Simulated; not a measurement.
# BiCm, a composed functional: a self-consistent calculation at fixed positions

Program: an electronic-structure code (development build), plane waves with its own PAW datasets. The cell matches entry 1527406 of the Crystallography Open Database, at 1.012 times its volume per atom.

## Input

Lengths are in Å, energies in eV and positions fractional. Keys for the starting density, mixing and convergence are left out.

```yaml
crystal:
  lattice:
    - [0.0, 3.177028, 3.177028]
    - [3.177028, 0.0, 3.177028]
    - [3.177028, 3.177028, 0.0]
  atoms:
    - { symbol: Bi, position: [0.0, 0.0, 0.0] }
    - { symbol: Cm, position: [0.5, 0.5, 0.5], spin: 7.0 }
kpoints:
  mp_grid: { grid: [3, 3, 3], shift: [0, 0, 0] }
magnetization:
  spin_polarized: true
scf:
  occupations: { method: fermi_dirac }
hamiltonian:
  pseudopotentials: { kind: paw }
  xc: { preset: r2scan0, exx: 0.053 }
basis:
  ecutwfc: 500
```

## Result

The hybrid ran on the mesh above. Its free energy and density were then corrected to a 5×5×5 mesh, by adding the change that an r2SCAN run showed between the two meshes.

- Free energy: -28610.4525 eV per cell, -14305.2262 eV per atom (its zero depends on the PAW datasets)
- Valence electrons: 33
- k-points at the start of the run: 4
- Spin: collinear
- Total spin moment of the cell: about 7.0 μB

Electrons near each atom are the smooth valence density's integral over a sphere (radii in Å: Bi 1.40, Cm 1.40). The spheres may overlap, only waves up to 11 Å⁻¹ are summed, and the values aren't ionic charges. The spin moments are the program's own, from other spheres that don't overlap.

| Atom | Electrons | Spin moment, μB |
|---|---|---|
| Bi 1 | 13.15 | -0.11 |
| Cm 2 | 15.27 | 6.92 |

Long-wave Fourier components of the smooth valence density, as its integral over the cell times exp(-iG·r), in electrons:

| h k l | d, Å | Re | Im |
|---|---|---|---|
| 0 0 1 | 3.668 | -1.69 | 0.00 |
| 0 1 0 | 3.668 | -1.69 | 0.00 |
| 1 0 0 | 3.668 | -1.69 | 0.00 |
| 1 1 1 | 3.668 | -1.69 | 0.00 |
| 0 1 1 | 3.177 | 18.5 | 0.00 |
| 1 0 1 | 3.177 | 18.5 | 0.00 |
| 1 1 0 | 3.177 | 18.5 | 0.00 |
| 0 1 -1 | 2.247 | 12.0 | 0.00 |
| 1 0 -1 | 2.247 | 12.0 | 0.00 |
| 1 1 2 | 2.247 | 12.0 | 0.00 |
| 1 2 1 | 2.247 | 12.0 | 0.00 |
| 1 -1 0 | 2.247 | 12.0 | 0.00 |
| 2 1 1 | 2.247 | 12.0 | 0.00 |
| 1 1 -1 | 1.916 | -1.19 | 0.00 |

This state isn't known to be the ground state. An open f shell has many self-consistent states, and a run often ends in a higher one.
